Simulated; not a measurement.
# Ca4Ga4Pt4, r2SCAN: a self-consistent calculation at fixed positions

Program: an electronic-structure code (development build), plane waves with its own PAW datasets. The cell is strained, with displaced atoms. It was generated, and needn't be a real material.

## Input

Lengths are in Å, energies in eV and positions fractional. Keys for the starting density, mixing and convergence are left out.

```yaml
crystal:
  lattice:
    - [7.221401, -0.003034, 0.001528]
    - [-0.00187, 4.454118, -4.1e-05]
    - [0.001616, -7.1e-05, 7.645113]
  atoms:
    - { symbol: Ca, position: [0.003447, 0.245555, 0.684276] }
    - { symbol: Ca, position: [0.491909, 0.744237, 0.205919] }
    - { symbol: Ca, position: [0.502868, 0.239167, 0.801983] }
    - { symbol: Ca, position: [0.983379, 0.748138, 0.297903] }
    - { symbol: Ga, position: [0.167149, 0.245663, 0.074447] }
    - { symbol: Ga, position: [0.33237, 0.762474, 0.588847] }
    - { symbol: Ga, position: [0.668535, 0.250733, 0.418572] }
    - { symbol: Ga, position: [0.828652, 0.765525, 0.909071] }
    - { symbol: Pt, position: [0.292552, 0.246034, 0.404624] }
    - { symbol: Pt, position: [0.211557, 0.73888, 0.894604] }
    - { symbol: Pt, position: [0.804477, 0.258924, 0.094452] }
    - { symbol: Pt, position: [0.702386, 0.746894, 0.594641] }
kpoints:
  mp_grid: { grid: [3, 4, 3], shift: [0.0, 0.5, 0.0] }
magnetization:
  spin_polarized: false
scf:
  occupations: { method: fermi_dirac }
  lower_state_search: "off"
hamiltonian:
  pseudopotentials: { kind: paw }
  xc: r2scan
basis:
  ecutwfc: 500
```

## Result

- Free energy: -72606.6563 eV per cell, -6050.5547 eV per atom (its zero depends on the PAW datasets)
- Energy extrapolated to zero smearing: -72606.5427 eV per cell
- Valence electrons: 164
- k-points at the start of the run: 18
- Spin: not polarised

Electrons near each atom are the smooth valence density's integral over a sphere (radii in Å: Ca 1.40, Ga 1.40, Pt 1.40). The spheres may overlap, only waves up to 11 Å⁻¹ are summed, and the values aren't ionic charges.

| Atom | Electrons |
|---|---|
| Ca 1 | 8.48 |
| Ca 2 | 8.46 |
| Ca 3 | 8.48 |
| Ca 4 | 8.48 |
| Ga 5 | 12.10 |
| Ga 6 | 12.18 |
| Ga 7 | 12.13 |
| Ga 8 | 12.10 |
| Pt 9 | 17.03 |
| Pt 10 | 17.07 |
| Pt 11 | 17.05 |
| Pt 12 | 17.09 |

Long-wave Fourier components of the smooth valence density, as the integral over the cell of the density times exp(-iG·r), in electrons:

| h k l | d, Å | Re | Im |
|---|---|---|---|
| 0 0 1 | 7.645 | -1.37 | 1.97 |
| 1 0 0 | 7.221 | 0.07 | 0.01 |
| 1 0 1 | 5.251 | 24.4 | -1.50 |
| 1 0 -1 | 5.249 | 21.8 | 0.34 |
| 0 1 0 | 4.454 | 0.77 | -0.10 |
| 0 1 -1 | 3.849 | 24.6 | -1.78 |
| 0 1 1 | 3.849 | -26.4 | 0.81 |
| 0 0 2 | 3.823 | 16.7 | 0.65 |
| 1 -1 0 | 3.792 | 0.24 | 1.54 |
| 1 1 0 | 3.790 | -0.91 | -2.46 |
| 2 0 0 | 3.611 | -37.8 | 2.74 |
| 1 -1 1 | 3.398 | -9.74 | 0.94 |
| 1 -1 -1 | 3.397 | -8.03 | 3.10 |
| 1 1 1 | 3.396 | 8.14 | 1.71 |

This state isn't known to be the ground state.
